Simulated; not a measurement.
# Cs2N2O6, PBE: a self-consistent calculation at fixed positions

Program: an electronic-structure code (development build), plane waves with its own PAW datasets. The cell is disordered. It was generated, and needn't be a real material.

## Input

Lengths are in Å, energies in eV and positions fractional. Keys for the starting density, mixing and convergence are left out.

```yaml
crystal:
  lattice:
    - [5.957466, -0.584226, -0.304476]
    - [-0.338824, 5.850561, -1.14699]
    - [0.316364, 0.297066, 4.497205]
  atoms:
    - { symbol: Cs, position: [0.688632, 0.001768, 0.593773] }
    - { symbol: Cs, position: [0.18165, 0.54491, 0.26667] }
    - { symbol: "N", position: [0.65275, 0.365187, 0.21244] }
    - { symbol: "N", position: [0.140447, 0.842643, 0.812735] }
    - { symbol: O, position: [0.445073, 0.125225, 0.119141] }
    - { symbol: O, position: [0.893527, 0.460078, 0.756758] }
    - { symbol: O, position: [0.158826, 0.03403, 0.150628] }
    - { symbol: O, position: [0.124271, 0.251878, 0.717205] }
    - { symbol: O, position: [0.911545, 0.84852, 0.063264] }
    - { symbol: O, position: [0.220484, 0.015071, 0.520591] }
kpoints:
  mp_grid: { grid: [3, 3, 4], shift: [0.5, 0.5, 0.0] }
magnetization:
  spin_polarized: false
scf:
  occupations: { method: fermi_dirac }
  lower_state_search: "off"
hamiltonian:
  pseudopotentials: { kind: paw }
  xc: pbe
basis:
  ecutwfc: 420
```

## Result

- Free energy: -15488.2489 eV per cell, -1548.8249 eV per atom (its zero depends on the PAW datasets)
- Energy extrapolated to zero smearing: -15488.1155 eV per cell
- Valence electrons: 64
- k-points at the start of the run: 19
- Spin: not polarised

Electrons near each atom are the smooth valence density's integral over a sphere (radii in Å: Cs 1.40, N 1.02, O 0.95). The spheres may overlap, only waves up to 11 Å⁻¹ are summed, and the values aren't ionic charges.

| Atom | Electrons |
|---|---|
| Cs 1 | 6.77 |
| Cs 2 | 6.76 |
| N 3 | 4.18 |
| N 4 | 4.34 |
| O 5 | 5.37 |
| O 6 | 5.25 |
| O 7 | 5.37 |
| O 8 | 5.31 |
| O 9 | 5.37 |
| O 10 | 5.37 |

Long-wave Fourier components of the smooth valence density, as the integral over the cell of the density times exp(-iG·r), in electrons:

| h k l | d, Å | Re | Im |
|---|---|---|---|
| 1 0 0 | 5.933 | 12.3 | -8.93 |
| 0 1 0 | 5.861 | 12.1 | -5.97 |
| 1 -1 0 | 4.500 | -1.35 | -12.4 |
| 0 0 1 | 4.479 | 3.16 | -1.23 |
| 1 1 0 | 3.902 | -3.44 | -0.93 |
| 0 1 -1 | 3.806 | -0.26 | 2.80 |
| 1 0 -1 | 3.585 | 4.79 | -7.05 |
| 1 0 1 | 3.564 | -0.67 | 9.31 |
| 0 1 1 | 3.354 | 0.35 | 0.95 |
| 1 -1 1 | 3.338 | -3.11 | -10.4 |
| 1 1 -1 | 3.084 | -6.23 | 9.83 |
| 1 -1 -1 | 3.033 | 8.80 | -4.77 |
| 2 0 0 | 2.966 | -5.20 | -9.03 |
| 0 2 0 | 2.930 | 9.65 | 3.71 |

This state isn't known to be the ground state.
